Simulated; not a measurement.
# DyO6ReK2, revPBE +U: a self-consistent calculation at fixed positions

Program: an electronic-structure code (development build), plane waves with its own PAW datasets. The cell is a known structure type with other elements put in, at an estimated volume. It was generated, and needn't be a real material.

## Input

Lengths are in Å, energies in eV and positions fractional. Keys for the starting density, mixing and convergence are left out.

```yaml
crystal:
  lattice:
    - [0.0, 4.193523, 4.193523]
    - [4.193523, 0.0, 4.193523]
    - [4.193523, 4.193523, 0.0]
  atoms:
    - { symbol: Dy, position: [0.5, 0.5, 0.5] }
    - { symbol: O, position: [0.75, 0.25, 0.25] }
    - { symbol: O, position: [0.25, 0.75, 0.25] }
    - { symbol: O, position: [0.25, 0.75, 0.75] }
    - { symbol: O, position: [0.75, 0.25, 0.75] }
    - { symbol: O, position: [0.25, 0.25, 0.75] }
    - { symbol: O, position: [0.75, 0.75, 0.25] }
    - { symbol: Re, position: [0.0, 0.0, 0.0] }
    - { symbol: K, position: [0.25, 0.25, 0.25] }
    - { symbol: K, position: [0.75, 0.75, 0.75] }
kpoints:
  mp_grid: { grid: [4, 4, 4], shift: [0.0, 0.0, 0.0] }
magnetization:
  spin_polarized: true
scf:
  occupations: { method: fermi_dirac, width: 0.1353 }
hamiltonian:
  pseudopotentials: { kind: paw }
  xc: revpbe
  hubbard:
    projectors: all-electron-ortho-atomic
    sites:
      - { species: Dy, l: f, u_eff: 7.49 }
      - { species: Re, l: d, u_eff: 2.08 }
      - { species: O, l: p, u_eff: 0.0 }
    v: [{ species: [Dy, O], l: [f, p], v: 1.26, r_cut: 2.516 }]
basis:
  ecutwfc: 420
```

## Result

- Free energy: -27984.7888 eV per cell, -2798.4789 eV per atom (its zero depends on the PAW datasets)
- Energy extrapolated to zero smearing: -27984.7566 eV per cell
- Valence electrons: 89
- k-points at the start of the run: 36 (the crystal's symmetry wasn't imposed)
- Spin: collinear
- Total spin moment of the cell: about 5.0 μB

Electrons near each atom are the smooth valence density's integral over a sphere (radii in Å: Dy 1.40, O 0.95, Re 1.40, K 1.40). The spheres may overlap, only waves up to 11 Å⁻¹ are summed, and the values aren't ionic charges. The spin moments are the program's own, from other spheres that don't overlap.

| Atom | Electrons | Spin moment, μB |
|---|---|---|
| Dy 1 | 18.46 | 4.86 |
| O 2 | 5.63 | 0.01 |
| O 3 | 5.63 | -0.01 |
| O 4 | 5.63 | 0.01 |
| O 5 | 5.63 | -0.01 |
| O 6 | 5.63 | -0.01 |
| O 7 | 5.63 | -0.01 |
| Re 8 | 13.33 | 0.02 |
| K 9 | 7.86 | 0.00 |
| K 10 | 7.86 | 0.00 |

Long-wave Fourier components of the smooth valence density, as its integral over the cell times exp(-iG·r), in electrons:

| h k l | d, Å | Re | Im |
|---|---|---|---|
| 0 0 1 | 4.842 | -4.87 | 0.00 |
| 0 1 0 | 4.842 | -4.87 | 0.00 |
| 1 0 0 | 4.842 | -4.87 | 0.00 |
| 1 1 1 | 4.842 | -4.87 | 0.00 |
| 0 1 1 | 4.194 | 23.2 | 0.00 |
| 1 0 1 | 4.194 | 23.2 | 0.00 |
| 1 1 0 | 4.194 | 23.2 | 0.00 |
| 0 1 -1 | 2.965 | 21.3 | 0.00 |
| 1 0 -1 | 2.965 | 21.3 | 0.00 |
| 1 1 2 | 2.965 | 21.3 | 0.00 |
| 1 2 1 | 2.965 | 21.3 | 0.00 |
| 1 -1 0 | 2.965 | 21.3 | 0.00 |
| 2 1 1 | 2.965 | 21.3 | 0.00 |
| 0 1 2 | 2.529 | -4.51 | 0.00 |

This state isn't known to be the ground state. An open f shell has many self-consistent states, and a run often ends in a higher one.
